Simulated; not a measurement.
# CsIO3, HSE06: a self-consistent calculation at fixed positions

Program: an electronic-structure code (development build), plane waves with its own PAW datasets. The cell matches entry 4002889 of the Crystallography Open Database, at 0.990 times its volume per atom.

## Input

Lengths are in Å, energies in eV and positions fractional. Keys for the starting density, mixing and convergence are left out.

```yaml
crystal:
  lattice:
    - [3.291244, 1.900202, 2.686441]
    - [-3.291244, 1.900202, 2.686441]
    - [0.0, -3.800404, 2.686441]
  atoms:
    - { symbol: Cs, position: [0.3119, 0.3119, 0.3119] }
    - { symbol: I, position: [0.8033, 0.8033, 0.8033] }
    - { symbol: O, position: [0.8117, 0.3986, 0.8117] }
    - { symbol: O, position: [0.8117, 0.8117, 0.3986] }
    - { symbol: O, position: [0.3986, 0.8117, 0.8117] }
kpoints:
  mp_grid: { grid: [2, 2, 2], shift: [0, 0, 0] }
magnetization:
  spin_polarized: false
scf:
  occupations: { method: fermi_dirac, width: 0.0137 }
hamiltonian:
  pseudopotentials: { kind: paw }
  xc: hse06
basis:
  ecutwfc: 420
```

## Result

The hybrid ran on the mesh above. Its free energy and density were then corrected to a 4×4×4 mesh, by adding the change that a PBE run showed between the two meshes.

- Free energy: -14890.9943 eV per cell, -2978.1989 eV per atom (its zero depends on the PAW datasets)
- Valence electrons: 44
- k-points at the start of the run: 4
- Spin: not polarised

Electrons near each atom are the smooth valence density's integral over a sphere (radii in Å: Cs 1.40, I 1.40, O 0.95). The spheres may overlap, only waves up to 11 Å⁻¹ are summed, and the values aren't ionic charges.

| Atom | Electrons |
|---|---|
| Cs 1 | 6.71 |
| I 2 | 15.54 |
| O 3 | 5.67 |
| O 4 | 5.67 |
| O 5 | 5.67 |

Long-wave Fourier components of the smooth valence density, as the integral over the cell of the density times exp(-iG·r), in electrons:

| h k l | d, Å | Re | Im |
|---|---|---|---|
| 1 0 0 | 4.654 | 1.87 | 13.9 |
| 0 0 1 | 4.654 | 1.87 | 13.9 |
| 0 1 0 | 4.654 | 1.87 | 13.9 |
| 1 0 -1 | 3.291 | 10.7 | 0.00 |
| 1 -1 0 | 3.291 | 10.7 | 0.00 |
| 0 1 -1 | 3.291 | 10.7 | 0.00 |
| 1 1 0 | 3.291 | -11.8 | 3.07 |
| 0 1 1 | 3.291 | -11.8 | 3.07 |
| 1 0 1 | 3.291 | -11.8 | 3.07 |
| 1 1 -1 | 2.687 | -3.93 | -2.68 |
| 1 -1 1 | 2.687 | -3.93 | -2.68 |
| 1 -1 -1 | 2.687 | -3.93 | 2.68 |
| 1 1 1 | 2.686 | 6.95 | -5.62 |
| 2 0 0 | 2.327 | -11.0 | 14.5 |

This state isn't known to be the ground state.
